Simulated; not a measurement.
# Ge4In4Br4, PBE: a self-consistent calculation at fixed positions

Program: an electronic-structure code (development build), plane waves with its own PAW datasets. The cell is a known structure type with other elements put in, then strained and with its atoms displaced. It was generated, and needn't be a real material.

## Input

Lengths are in Å, energies in eV and positions fractional. Keys for the starting density, mixing and convergence are left out.

```yaml
crystal:
  lattice:
    - [6.679339, -0.126188, 0.075367]
    - [-0.130086, 7.107627, -0.008334]
    - [3.241386, -0.067937, 6.576744]
  atoms:
    - { symbol: Ge, position: [0.799726, 0.122156, 0.385687] }
    - { symbol: Ge, position: [0.693614, 0.598225, 0.084814] }
    - { symbol: Ge, position: [0.216846, 0.910611, 0.530685] }
    - { symbol: Ge, position: [0.318401, 0.406524, 0.936792] }
    - { symbol: In, position: [0.882207, 0.303842, 0.120919] }
    - { symbol: In, position: [0.651943, 0.780339, 0.342657] }
    - { symbol: In, position: [0.08341, 0.696824, 0.886004] }
    - { symbol: In, position: [0.393879, 0.197764, 0.583202] }
    - { symbol: Br, position: [0.789216, 0.047521, 0.928778] }
    - { symbol: Br, position: [0.765691, 0.614912, 0.540129] }
    - { symbol: Br, position: [0.207585, 0.909891, 0.062856] }
    - { symbol: Br, position: [0.311339, 0.413572, 0.38433] }
kpoints:
  mp_grid: { grid: [3, 3, 3], shift: [0.5, 0.0, 0.0] }
magnetization:
  spin_polarized: false
scf:
  occupations: { method: fermi_dirac }
  lower_state_search: "off"
hamiltonian:
  pseudopotentials: { kind: paw }
  xc: pbe
basis:
  ecutwfc: 420
```

## Result

- Free energy: -50697.1308 eV per cell, -4224.7609 eV per atom (its zero depends on the PAW datasets)
- Energy extrapolated to zero smearing: -50697.0063 eV per cell
- Valence electrons: 136
- k-points at the start of the run: 14
- Spin: not polarised

Electrons near each atom are the smooth valence density's integral over a sphere (radii in Å: Ge 1.40, In 1.40, Br 1.40). The spheres may overlap, only waves up to 11 Å⁻¹ are summed, and the values aren't ionic charges.

| Atom | Electrons |
|---|---|
| Ge 1 | 13.15 |
| Ge 2 | 13.27 |
| Ge 3 | 12.76 |
| Ge 4 | 12.62 |
| In 5 | 11.90 |
| In 6 | 11.98 |
| In 7 | 11.73 |
| In 8 | 11.78 |
| Br 9 | 6.09 |
| Br 10 | 6.23 |
| Br 11 | 6.18 |
| Br 12 | 6.17 |

Long-wave Fourier components of the smooth valence density, as its integral over the cell times exp(-iG·r), in electrons:

| h k l | d, Å | Re | Im |
|---|---|---|---|
| 0 1 0 | 7.104 | -1.59 | 0.97 |
| 0 0 1 | 6.540 | 1.96 | -13.7 |
| 1 0 0 | 5.956 | 0.82 | 4.66 |
| 1 0 1 | 5.937 | 44.5 | 4.60 |
| 0 1 -1 | 4.816 | -26.3 | 3.01 |
| 0 1 1 | 4.807 | -28.8 | 2.84 |
| 1 -1 0 | 4.638 | 9.20 | -5.80 |
| 1 -1 1 | 4.634 | 20.0 | 4.33 |
| 1 1 0 | 4.493 | 3.60 | 1.56 |
| 1 1 1 | 4.482 | -16.9 | 0.41 |
| 1 0 -1 | 3.657 | -17.1 | 2.19 |
| 1 0 2 | 3.644 | -0.53 | -10.2 |
| 0 2 0 | 3.552 | -8.89 | -2.55 |
| 2 0 1 | 3.338 | 3.95 | 7.37 |

This state isn't known to be the ground state.
